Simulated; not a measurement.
# Al2Pt2, HSE06: a self-consistent calculation at fixed positions

Program: an electronic-structure code (development build), plane waves with its own PAW datasets. The cell is a known structure type with other elements put in, then strained and with its atoms displaced. It was generated, and needn't be a real material.

## Input

Lengths are in Å, energies in eV and positions fractional. Keys for the starting density, mixing and convergence are left out.

```yaml
crystal:
  lattice:
    - [3.291056, 0.019115, -0.027165]
    - [1.617674, -4.813522, -0.056837]
    - [0.032213, -0.035198, -3.937519]
  atoms:
    - { symbol: Al, position: [0.147545, 0.714562, 0.736896] }
    - { symbol: Al, position: [0.866242, 0.262573, 0.252873] }
    - { symbol: Pt, position: [0.414902, 0.18111, 0.742662] }
    - { symbol: Pt, position: [0.582579, 0.81433, 0.231711] }
kpoints:
  mp_grid: { grid: [4, 3, 3], shift: [0, 0, 0] }
magnetization:
  spin_polarized: false
scf:
  occupations: { method: fermi_dirac }
hamiltonian:
  pseudopotentials: { kind: paw }
  xc: hse06
basis:
  ecutwfc: 420
```

## Result

The hybrid ran on the mesh above. Its free energy and density were then corrected to a 6×4×5 mesh, by adding the change that a PBE run showed between the two meshes.

- Free energy: -26129.4516 eV per cell, -6532.3629 eV per atom (its zero depends on the PAW datasets)
- Valence electrons: 42
- k-points at the start of the run: 19
- Spin: not polarised

Electrons near each atom are the smooth valence density's integral over a sphere (radii in Å: Al 1.40, Pt 1.40). The spheres may overlap, only waves up to 11 Å⁻¹ are summed, and the values aren't ionic charges.

| Atom | Electrons |
|---|---|
| Al 1 | 2.26 |
| Al 2 | 2.28 |
| Pt 3 | 17.31 |
| Pt 4 | 17.30 |

Long-wave Fourier components of the smooth valence density, as its integral over the cell times exp(-iG·r), in electrons:

| h k l | d, Å | Re | Im |
|---|---|---|---|
| 0 1 0 | 4.822 | 11.4 | 0.13 |
| 0 0 1 | 3.937 | 0.79 | 0.07 |
| 1 0 0 | 3.126 | -18.8 | -0.20 |
| 1 1 0 | 3.103 | -17.4 | -0.38 |
| 0 1 1 | 3.077 | 19.6 | 1.86 |
| 0 1 -1 | 3.023 | -18.8 | 1.38 |
| 1 1 1 | 2.463 | -10.8 | -1.11 |
| 1 0 1 | 2.460 | 8.33 | 0.73 |
| 1 0 -1 | 2.436 | -9.22 | 0.67 |
| 1 1 -1 | 2.412 | 9.50 | -0.55 |
| 0 2 0 | 2.411 | -11.5 | -0.34 |
| 1 -1 0 | 2.313 | 1.77 | 0.00 |
| 1 2 0 | 2.286 | 3.33 | 0.11 |
| 0 2 1 | 2.073 | 9.55 | 1.05 |

This state isn't known to be the ground state.
